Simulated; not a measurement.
# Tl2Ga2Se4, r2SCAN: a self-consistent calculation at fixed positions

Program: an electronic-structure code (development build), plane waves with its own PAW datasets. The cell matches entry 7221239 of the Crystallography Open Database, at 1.013 times its volume per atom.

## Input

Lengths are in Å, energies in eV and positions fractional. Keys for the starting density, mixing and convergence are left out.

```yaml
crystal:
  lattice:
    - [0.0, 0.0, 6.444703]
    - [4.043883, -4.043883, 3.222352]
    - [4.043883, 4.043883, -3.222352]
  atoms:
    - { symbol: Tl, position: [0.25, 0.0, 0.0] }
    - { symbol: Tl, position: [0.75, 0.0, 0.0] }
    - { symbol: Ga, position: [0.75, 0.5, 0.5] }
    - { symbol: Ga, position: [0.25, 0.5, 0.5] }
    - { symbol: Se, position: [0.657, 0.5, 0.814] }
    - { symbol: Se, position: [0.157, 0.186, 0.5] }
    - { symbol: Se, position: [0.343, 0.5, 0.186] }
    - { symbol: Se, position: [0.843, 0.814, 0.5] }
kpoints:
  mp_grid: { grid: [4, 3, 3], shift: [0.0, 0.0, 0.0] }
magnetization:
  spin_polarized: false
scf:
  occupations: { method: fermi_dirac, width: 0.1065 }
  lower_state_search: "off"
hamiltonian:
  pseudopotentials: { kind: paw }
  xc: r2scan
basis:
  ecutwfc: 500
```

## Result

- Free energy: -52415.6556 eV per cell, -6551.9569 eV per atom (its zero depends on the PAW datasets)
- Energy extrapolated to zero smearing: -52415.6553 eV per cell
- Valence electrons: 116
- k-points at the start of the run: 14
- Spin: not polarised

Electrons near each atom are the smooth valence density's integral over a sphere (radii in Å: Tl 1.40, Ga 1.40, Se 1.40). The spheres may overlap, only waves up to 11 Å⁻¹ are summed, and the values aren't ionic charges.

| Atom | Electrons |
|---|---|
| Tl 1 | 11.10 |
| Tl 2 | 11.10 |
| Ga 3 | 12.18 |
| Ga 4 | 12.18 |
| Se 5 | 15.10 |
| Se 6 | 15.10 |
| Se 7 | 15.10 |
| Se 8 | 15.10 |

Long-wave Fourier components of the smooth valence density, as its integral over the cell times exp(-iG·r), in electrons:

| h k l | d, Å | Re | Im |
|---|---|---|---|
| 0 0 1 | 5.719 | -19.0 | 0.00 |
| 0 1 0 | 5.719 | -19.0 | 0.00 |
| 0 1 1 | 4.044 | 18.4 | 0.00 |
| 0 1 -1 | 4.044 | 18.4 | 0.00 |
| 2 1 -1 | 3.222 | 12.4 | 0.00 |
| 1 0 1 | 3.154 | -34.6 | 0.00 |
| 1 -1 0 | 3.154 | 34.6 | 0.00 |
| 1 0 -2 | 3.154 | 34.6 | 0.00 |
| 1 1 1 | 3.154 | 34.6 | 0.00 |
| 1 1 -2 | 3.154 | -34.6 | 0.00 |
| 1 2 0 | 3.154 | -34.6 | 0.00 |
| 1 2 -1 | 3.154 | 34.6 | 0.00 |
| 1 -1 -1 | 3.154 | -34.6 | 0.00 |
| 0 0 2 | 2.860 | 37.0 | 0.00 |

This state isn't known to be the ground state.
